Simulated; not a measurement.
# Ca4Cd2As4, PBE0: a self-consistent calculation at fixed positions

Program: an electronic-structure code (development build), plane waves with its own PAW datasets. The cell is strained, with displaced atoms. It was generated, and needn't be a real material.

## Input

Lengths are in Å, energies in eV and positions fractional. Keys for the starting density, mixing and convergence are left out.

```yaml
crystal:
  lattice:
    - [4.179511, -0.048913, -0.097357]
    - [2.183282, -8.222644, -0.447632]
    - [0.161087, -0.345231, -6.932957]
  atoms:
    - { symbol: Ca, position: [0.291733, 0.414278, 0.452319] }
    - { symbol: Ca, position: [0.62065, 0.620936, 0.929713] }
    - { symbol: Ca, position: [0.517149, 0.065892, 0.773335] }
    - { symbol: Ca, position: [0.435819, 0.98771, 0.244609] }
    - { symbol: Cd, position: [0.046193, 0.788456, 0.6205] }
    - { symbol: Cd, position: [0.945809, 0.220192, 0.109712] }
    - { symbol: As, position: [0.075119, 0.867637, 0.992428] }
    - { symbol: As, position: [0.923363, 0.138494, 0.493346] }
    - { symbol: As, position: [0.294969, 0.391173, 0.958788] }
    - { symbol: As, position: [0.675272, 0.642877, 0.469907] }
kpoints:
  mp_grid: { grid: [3, 1, 2], shift: [0, 0, 0] }
magnetization:
  spin_polarized: false
scf:
  occupations: { method: fermi_dirac }
hamiltonian:
  pseudopotentials: { kind: paw }
  xc: pbe0
basis:
  ecutwfc: 420
```

## Result

The hybrid ran on the mesh above. Its free energy and density were then corrected to a 5×3×3 mesh, by adding the change that a PBE run showed between the two meshes.

- Free energy: -43223.2825 eV per cell, -4322.3283 eV per atom (its zero depends on the PAW datasets)
- Valence electrons: 140
- k-points at the start of the run: 4
- Spin: not polarised

Electrons near each atom are the smooth valence density's integral over a sphere (radii in Å: Ca 1.40, Cd 1.40, As 1.40). The spheres may overlap, only waves up to 11 Å⁻¹ are summed, and the values aren't ionic charges.

| Atom | Electrons |
|---|---|
| Ca 1 | 8.41 |
| Ca 2 | 8.52 |
| Ca 3 | 8.55 |
| Ca 4 | 8.57 |
| Cd 5 | 18.84 |
| Cd 6 | 18.93 |
| As 7 | 14.20 |
| As 8 | 14.23 |
| As 9 | 14.21 |
| As 10 | 14.18 |

Long-wave Fourier components of the smooth valence density, as its integral over the cell times exp(-iG·r), in electrons:

| h k l | d, Å | Re | Im |
|---|---|---|---|
| 0 1 0 | 8.167 | 9.80 | 0.24 |
| 0 0 1 | 6.903 | 1.69 | 3.03 |
| 0 1 1 | 5.545 | -18.4 | -16.9 |
| 0 1 -1 | 5.035 | 19.3 | -13.8 |
| 0 2 0 | 4.083 | -17.0 | -3.15 |
| 1 1 0 | 4.065 | 15.0 | -0.29 |
| 1 0 0 | 4.026 | 22.5 | -3.80 |
| 0 2 1 | 3.675 | -1.44 | 21.2 |
| 1 1 1 | 3.611 | -21.9 | -1.08 |
| 1 0 1 | 3.507 | 2.99 | -14.7 |
| 0 0 2 | 3.451 | 42.4 | -7.78 |
| 1 0 -1 | 3.449 | -5.44 | -12.9 |
| 1 1 -1 | 3.403 | 24.5 | -3.20 |
| 0 2 -1 | 3.373 | 6.70 | 24.0 |

This state isn't known to be the ground state.
